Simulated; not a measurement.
# Ta2O7SrLi2, r2SCAN: a self-consistent calculation at fixed positions

Program: an electronic-structure code (development build), plane waves with its own PAW datasets. The cell is strained, with displaced atoms. It was generated, and needn't be a real material.

## Input

Lengths are in Å, energies in eV and positions fractional. Keys for the starting density, mixing and convergence are left out.

```yaml
crystal:
  lattice:
    - [0.010784, 4.001369, -0.022352]
    - [3.950323, 0.010784, 0.006878]
    - [1.964707, 2.057572, -9.147562]
  atoms:
    - { symbol: Ta, position: [0.402894, 0.39371, 0.226968] }
    - { symbol: Ta, position: [0.603706, 0.64921, 0.760736] }
    - { symbol: O, position: [0.252906, 0.273369, 0.448178] }
    - { symbol: O, position: [0.720826, 0.710263, 0.556861] }
    - { symbol: O, position: [0.606106, 0.125499, 0.795916] }
    - { symbol: O, position: [0.104333, 0.589884, 0.803654] }
    - { symbol: O, position: [0.405032, 0.900391, 0.212428] }
    - { symbol: O, position: [0.898427, 0.386657, 0.208822] }
    - { symbol: Sr, position: [0.97848, 0.016205, 0.012345] }
    - { symbol: O, position: [0.511233, 0.501891, 0.008012] }
    - { symbol: Li, position: [0.73959, 0.273, 0.512837] }
    - { symbol: Li, position: [0.265198, 0.737466, 0.497197] }
kpoints:
  mp_grid: { grid: [5, 5, 2], shift: [0.5, 0.5, 0.5] }
magnetization:
  spin_polarized: false
scf:
  occupations: { method: fermi_dirac }
  lower_state_search: "off"
hamiltonian:
  pseudopotentials: { kind: paw }
  xc: r2scan
basis:
  ecutwfc: 500
```

## Result

- Free energy: -27851.7365 eV per cell, -2320.9780 eV per atom (its zero depends on the PAW datasets)
- Energy extrapolated to zero smearing: -27851.7365 eV per cell
- Valence electrons: 84
- k-points at the start of the run: 25
- Spin: not polarised

Electrons near each atom are the smooth valence density's integral over a sphere (radii in Å: Ta 1.40, O 0.95, Sr 1.40, Li 1.40). The spheres may overlap, only waves up to 11 Å⁻¹ are summed, and the values aren't ionic charges.

| Atom | Electrons |
|---|---|
| Ta 1 | 11.77 |
| Ta 2 | 11.72 |
| O 3 | 5.72 |
| O 4 | 5.79 |
| O 5 | 5.80 |
| O 6 | 5.78 |
| O 7 | 5.84 |
| O 8 | 5.82 |
| Sr 9 | 8.05 |
| O 10 | 5.78 |
| Li 11 | 3.42 |
| Li 12 | 3.27 |

Long-wave Fourier components of the smooth valence density, as the integral over the cell of the density times exp(-iG·r), in electrons:

| h k l | d, Å | Re | Im |
|---|---|---|---|
| 0 0 1 | 9.139 | 7.15 | -0.80 |
| 0 0 2 | 4.570 | -10.8 | -2.29 |
| 1 0 1 | 3.918 | -12.1 | 0.77 |
| 1 0 0 | 3.899 | -13.8 | 1.53 |
| 0 1 0 | 3.864 | -13.3 | -0.46 |
| 0 1 1 | 3.858 | -12.6 | -0.75 |
| 1 0 2 | 3.362 | 16.2 | 1.46 |
| 1 0 -1 | 3.327 | 12.1 | 1.11 |
| 0 1 -1 | 3.320 | 13.6 | -0.90 |
| 0 1 2 | 3.309 | 11.3 | -0.62 |
| 0 0 3 | 3.046 | -16.9 | -0.41 |
| 1 1 1 | 2.819 | 8.23 | 0.18 |
| 1 -1 0 | 2.803 | 7.94 | 2.63 |
| 1 0 3 | 2.714 | 1.95 | 1.38 |

This state isn't known to be the ground state.
